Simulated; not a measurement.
# O6Mo2, r2SCAN with spin-orbit coupling: a self-consistent calculation at fixed positions

Program: an electronic-structure code (development build), plane waves with its own PAW datasets. The cell is a known structure type with other elements put in, at an estimated volume. It was generated, and needn't be a real material.

## Input

Lengths are in Å, energies in eV and positions fractional. Keys for the starting density, mixing and convergence are left out.

```yaml
crystal:
  lattice:
    - [3.670109, 0.0, 3.670109]
    - [0.0, 3.670109, 0.0]
    - [3.670109, 0.0, -3.670109]
  atoms:
    - { symbol: O, position: [0.25, 0.0, 0.25] }
    - { symbol: O, position: [0.75, 0.0, 0.75] }
    - { symbol: O, position: [0.0, 0.5, 0.0] }
    - { symbol: O, position: [0.5, 0.5, 0.5] }
    - { symbol: O, position: [0.25, 0.0, 0.75] }
    - { symbol: O, position: [0.75, 0.0, 0.25] }
    - { symbol: Mo, position: [0.0, 0.0, 0.0], spin: 2, spin_axis: [0.70711, 0.0, -0.70711] }
    - { symbol: Mo, position: [0.5, 0.0, 0.5], spin: 2, spin_axis: [0.70711, 0.0, -0.70711] }
kpoints:
  mp_grid: { grid: [4, 5, 4], shift: [0.0, 0.5, 0.0] }
magnetization:
  noncollinear: true
  spin_orbit: true
scf:
  occupations: { method: fermi_dirac, width: 0.0647 }
hamiltonian:
  pseudopotentials: { kind: paw_fr }
  xc: r2scan
basis:
  ecutwfc: 500
```

## Result

- Free energy: -13334.3027 eV per cell, -1666.7878 eV per atom (its zero depends on the PAW datasets)
- Energy extrapolated to zero smearing: -13334.2987 eV per cell
- Valence electrons: 64
- k-points at the start of the run: 27
- Spin: spinor wavefunctions, with every site's spin moment under 0.01 μB

Electrons near each atom are the smooth valence density's integral over a sphere (radii in Å: O 0.95, Mo 1.40). The spheres may overlap, only waves up to 11 Å⁻¹ are summed, and the values aren't ionic charges.

| Atom | Electrons |
|---|---|
| O 1 | 5.89 |
| O 2 | 5.89 |
| O 3 | 5.89 |
| O 4 | 5.89 |
| O 5 | 5.89 |
| O 6 | 5.89 |
| Mo 7 | 14.53 |
| Mo 8 | 14.53 |

Long-wave Fourier components of the smooth valence density, as the integral over the cell of the density times exp(-iG·r), in electrons:

| h k l | d, Å | Re | Im |
|---|---|---|---|
| 1 0 -1 | 3.670 | 27.5 | 0.00 |
| 0 1 0 | 3.670 | 27.5 | 0.00 |
| 1 0 1 | 3.670 | 27.5 | 0.00 |
| 0 0 2 | 2.595 | 4.55 | 0.00 |
| 1 1 1 | 2.595 | 4.56 | 0.00 |
| 1 1 -1 | 2.595 | 4.56 | 0.00 |
| 1 -1 1 | 2.595 | 4.56 | 0.00 |
| 1 -1 -1 | 2.595 | 4.56 | 0.00 |
| 2 0 0 | 2.595 | 4.55 | 0.00 |
| 0 1 2 | 2.119 | -10.2 | 0.00 |
| 0 1 -2 | 2.119 | -10.2 | 0.00 |
| 2 1 0 | 2.119 | -10.2 | 0.00 |
| 2 -1 0 | 2.119 | -10.2 | 0.00 |
| 2 0 -2 | 1.835 | 23.7 | 0.00 |

This state isn't known to be the ground state.
